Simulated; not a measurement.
# BaCu2S2, a composed functional: a self-consistent calculation at fixed positions

Program: an electronic-structure code (development build), plane waves with its own PAW datasets. The cell is a known structure type with other elements put in, then strained and with its atoms displaced. It was generated, and needn't be a real material.

## Input

Lengths are in Å, energies in eV and positions fractional. Keys for the starting density, mixing and convergence are left out.

```yaml
crystal:
  lattice:
    - [4.254815, 0.085075, -0.076055]
    - [-2.05373, 3.604239, 0.057612]
    - [-0.124748, 0.037091, 6.91599]
  atoms:
    - { symbol: Ba, position: [0.998178, 0.989859, 0.994677] }
    - { symbol: Cu, position: [0.351531, 0.707131, 0.615887], spin: 1.0 }
    - { symbol: Cu, position: [0.663996, 0.343385, 0.357758], spin: 1.0 }
    - { symbol: S, position: [0.338517, 0.633374, 0.244553] }
    - { symbol: S, position: [0.712842, 0.357851, 0.709242] }
kpoints:
  mp_grid: { grid: [3, 3, 2], shift: [0, 0, 0] }
magnetization:
  spin_polarized: true
scf:
  occupations: { method: fermi_dirac }
hamiltonian:
  pseudopotentials: { kind: paw }
  xc: { preset: r2scan0, exx: 0.094 }
basis:
  ecutwfc: 500
```

## Result

The hybrid ran on the mesh above. Its free energy and density were then corrected to a 5×5×3 mesh, by adding the change that an r2SCAN run showed between the two meshes.

- Free energy: -21041.7661 eV per cell, -4208.3532 eV per atom (its zero depends on the PAW datasets)
- Valence electrons: 60
- k-points at the start of the run: 10
- Spin: collinear, with every site's spin moment under 0.01 μB

Electrons near each atom are the smooth valence density's integral over a sphere (radii in Å: Ba 1.40, Cu 1.40, S 1.32). The spheres may overlap, only waves up to 11 Å⁻¹ are summed, and the values aren't ionic charges.

| Atom | Electrons |
|---|---|
| Ba 1 | 7.42 |
| Cu 2 | 18.31 |
| Cu 3 | 18.39 |
| S 4 | 5.42 |
| S 5 | 5.41 |

Long-wave Fourier components of the smooth valence density, as its integral over the cell times exp(-iG·r), in electrons:

| h k l | d, Å | Re | Im |
|---|---|---|---|
| 0 0 1 | 6.912 | -17.9 | -1.94 |
| 1 0 0 | 3.738 | -15.5 | 1.35 |
| 0 1 0 | 3.644 | -12.8 | 2.25 |
| 1 -1 0 | 3.608 | -14.9 | -1.44 |
| 0 0 2 | 3.456 | -3.47 | -1.84 |
| 1 0 -1 | 3.324 | 3.15 | -1.04 |
| 1 0 1 | 3.253 | 28.4 | 1.29 |
| 1 -1 -1 | 3.248 | 28.7 | 2.17 |
| 0 1 1 | 3.240 | -2.50 | 2.11 |
| 0 1 -1 | 3.208 | 27.4 | -6.21 |
| 1 -1 1 | 3.152 | 1.60 | -1.76 |
| 1 0 -2 | 2.571 | 25.9 | -5.42 |
| 1 -1 -2 | 2.543 | -17.7 | -0.15 |
| 0 1 2 | 2.523 | 29.0 | 1.02 |

This state isn't known to be the ground state.
